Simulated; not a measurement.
# Tb2Sb2, PBE: a self-consistent calculation at fixed positions

Program: an electronic-structure code (development build), plane waves with its own PAW datasets. The cell is strained, with displaced atoms. It was generated, and needn't be a real material.

## Input

Lengths are in Å, energies in eV and positions fractional. Keys for the starting density, mixing and convergence are left out.

```yaml
crystal:
  lattice:
    - [-2.777787, -0.040609, 3.075339]
    - [3.082522, -0.044469, 3.380074]
    - [-0.00386, 6.142801, -0.085078]
  atoms:
    - { symbol: Tb, position: [0.978019, 0.007689, 0.997025], spin: -6.55 }
    - { symbol: Tb, position: [0.480242, 0.496608, 0.492796], spin: -6.55 }
    - { symbol: Sb, position: [0.006162, 0.01946, 0.48085], spin: 0.6 }
    - { symbol: Sb, position: [0.484207, 0.520884, 0.001103], spin: 0.6 }
kpoints:
  mp_grid: { grid: [5, 4, 3], shift: [0.5, 0.5, 0.0] }
magnetization:
  spin_polarized: true
scf:
  occupations: { method: fermi_dirac }
  lower_state_search: "off"
hamiltonian:
  pseudopotentials: { kind: paw }
  xc: pbe
basis:
  ecutwfc: 420
```

## Result

- Free energy: -32860.6047 eV per cell, -8215.1512 eV per atom (its zero depends on the PAW datasets)
- Valence electrons: 68
- Spin: collinear
- Total spin moment of the cell: about -11.8 μB

Electrons near each atom are the smooth valence density's integral over a sphere (radii in Å: Tb 1.40, Sb 1.40). The spheres may overlap, only waves up to 11 Å⁻¹ are summed, and the values aren't ionic charges. The spin moments are the program's own, from other spheres that don't overlap.

| Atom | Electrons | Spin moment, μB |
|---|---|---|
| Tb 1 | 16.76 | -5.84 |
| Tb 2 | 16.76 | -5.85 |
| Sb 3 | 13.34 | 0.03 |
| Sb 4 | 13.33 | 0.03 |

Long-wave Fourier components of the smooth valence density, as its integral over the cell times exp(-iG·r), in electrons:

| h k l | d, Å | Re | Im |
|---|---|---|---|
| 0 0 1 | 6.141 | 0.11 | -2.10 |
| 0 1 0 | 4.553 | 0.00 | -0.93 |
| 1 0 0 | 4.124 | 0.02 | -1.35 |
| 0 1 -1 | 3.690 | 5.94 | 2.62 |
| 0 1 1 | 3.625 | 5.62 | 1.94 |
| 1 0 -1 | 3.452 | 5.53 | 3.05 |
| 1 0 1 | 3.396 | 5.21 | 2.38 |
| 1 1 0 | 3.215 | 42.9 | 1.02 |
| 0 0 2 | 3.071 | 41.2 | 3.54 |
| 1 -1 0 | 2.920 | 39.2 | 5.93 |
| 1 1 -1 | 2.880 | 0.37 | 1.86 |
| 1 1 1 | 2.817 | 0.14 | -0.89 |
| 1 -1 -1 | 2.638 | -0.35 | 3.28 |
| 1 -1 1 | 2.636 | -0.14 | 0.71 |

This state isn't known to be the ground state. An open f shell has many self-consistent states, and a run often ends in a higher one.
